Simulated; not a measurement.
# DyPb3In, PBE: a self-consistent calculation at fixed positions

Program: an electronic-structure code (development build), plane waves with its own PAW datasets. The cell is a crystal's, with a point defect. It was generated, and needn't be a real material.

## Input

Lengths are in Å, energies in eV and positions fractional. Keys for the starting density, mixing and convergence are left out.

```yaml
crystal:
  lattice:
    - [5.2823, 0.051455, 0.023428]
    - [0.051455, 5.03973, -0.045449]
    - [0.023428, -0.045449, 5.150349]
  atoms:
    - { symbol: Dy, position: [0.982776, 0.986446, 0.995296] }
    - { symbol: Pb, position: [0.001798, 0.467658, 0.496527] }
    - { symbol: Pb, position: [0.476269, 0.016318, 0.520021] }
    - { symbol: Pb, position: [0.518821, 0.484863, 0.983388] }
    - { symbol: In, position: [0.544659, 0.43969, 0.488429] }
kpoints:
  mp_grid: { grid: [4, 4, 4], shift: [0.0, 0.0, 0.0] }
magnetization:
  spin_polarized: false
scf:
  occupations: { method: fermi_dirac }
  lower_state_search: "off"
hamiltonian:
  pseudopotentials: { kind: paw }
  xc: pbe
basis:
  ecutwfc: 420
```

## Result

- Free energy: -51912.6685 eV per cell, -10382.5337 eV per atom (its zero depends on the PAW datasets)
- Energy extrapolated to zero smearing: -51912.2505 eV per cell
- Valence electrons: 75
- k-points at the start of the run: 36
- Spin: not polarised

Electrons near each atom are the smooth valence density's integral over a sphere (radii in Å: Dy 1.40, Pb 1.40, In 1.40). The spheres may overlap, only waves up to 11 Å⁻¹ are summed, and the values aren't ionic charges.

| Atom | Electrons |
|---|---|
| Dy 1 | 17.80 |
| Pb 2 | 12.27 |
| Pb 3 | 12.46 |
| Pb 4 | 12.26 |
| In 5 | 12.41 |

Long-wave Fourier components of the smooth valence density, as its integral over the cell times exp(-iG·r), in electrons:

| h k l | d, Å | Re | Im |
|---|---|---|---|
| 1 0 0 | 5.281 | -4.51 | 4.25 |
| 0 0 1 | 5.150 | -4.91 | 2.03 |
| 0 1 0 | 5.038 | -4.01 | -6.80 |
| 1 0 1 | 3.704 | 13.8 | 0.41 |
| 1 1 0 | 3.683 | 14.0 | 1.27 |
| 1 0 -1 | 3.670 | 13.4 | 2.81 |
| 0 1 -1 | 3.634 | 13.5 | 4.90 |
| 1 -1 0 | 3.610 | 12.4 | -7.19 |
| 0 1 1 | 3.569 | 13.1 | 7.60 |
| 1 1 -1 | 3.005 | 27.1 | 3.46 |
| 1 1 1 | 2.986 | 27.0 | 3.10 |
| 1 -1 1 | 2.983 | 28.4 | 3.58 |
| 1 -1 -1 | 2.929 | 27.7 | 3.60 |
| 2 0 0 | 2.641 | 35.8 | -0.84 |

This state isn't known to be the ground state.
